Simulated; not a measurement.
# W2Mg2, PBE0: a self-consistent calculation at fixed positions

Program: an electronic-structure code (development build), plane waves with its own PAW datasets. The cell is strained, with displaced atoms. It was generated, and needn't be a real material.

## Input

Lengths are in Å, energies in eV and positions fractional. Keys for the starting density, mixing and convergence are left out.

```yaml
crystal:
  lattice:
    - [4.667862, -0.00571, -0.009363]
    - [-0.006905, 5.673527, 0.001918]
    - [0.018423, 0.001633, 4.926476]
  atoms:
    - { symbol: W, position: [0.016933, 0.126264, 0.275784] }
    - { symbol: W, position: [0.945446, 0.86821, 0.73852] }
    - { symbol: Mg, position: [0.44149, 0.715404, 0.210855] }
    - { symbol: Mg, position: [0.498984, 0.314857, 0.761077] }
kpoints:
  mp_grid: { grid: [3, 2, 2], shift: [0, 0, 0] }
magnetization:
  spin_polarized: false
scf:
  occupations: { method: gaussian, width: 0.1035 }
hamiltonian:
  pseudopotentials: { kind: paw }
  xc: pbe0
basis:
  ecutwfc: 420
```

## Result

The hybrid ran on the mesh above. Its free energy and density were then corrected to a 4×3×4 mesh, by adding the change that a PBE run showed between the two meshes.

- Free energy: -24605.3821 eV per cell, -6151.3455 eV per atom (its zero depends on the PAW datasets)
- Valence electrons: 48
- k-points at the start of the run: 8
- Spin: not polarised

Electrons near each atom are the smooth valence density's integral over a sphere (radii in Å: W 1.40, Mg 1.40). The spheres may overlap, only waves up to 11 Å⁻¹ are summed, and the values aren't ionic charges.

| Atom | Electrons |
|---|---|
| W 1 | 11.87 |
| W 2 | 11.86 |
| Mg 3 | 8.65 |
| Mg 4 | 8.61 |

Long-wave Fourier components of the smooth valence density, as its integral over the cell times exp(-iG·r), in electrons:

| h k l | d, Å | Re | Im |
|---|---|---|---|
| 0 1 0 | 5.673 | 10.6 | 0.79 |
| 0 0 1 | 4.926 | 0.10 | 0.34 |
| 1 0 0 | 4.668 | 4.18 | -0.65 |
| 0 1 1 | 3.721 | -0.35 | 0.30 |
| 0 1 -1 | 3.719 | -3.85 | 3.49 |
| 1 -1 0 | 3.609 | 16.3 | 1.99 |
| 1 1 0 | 3.600 | 16.1 | 1.88 |
| 1 0 1 | 3.391 | -10.2 | -1.74 |
| 1 0 -1 | 3.385 | 2.00 | 0.31 |
| 1 -1 1 | 2.913 | 18.9 | 5.36 |
| 1 -1 -1 | 2.910 | -21.7 | -3.84 |
| 1 1 1 | 2.909 | -23.3 | -3.12 |
| 1 1 -1 | 2.904 | 23.6 | 1.96 |
| 0 2 0 | 2.837 | -11.3 | 2.09 |

This state isn't known to be the ground state.
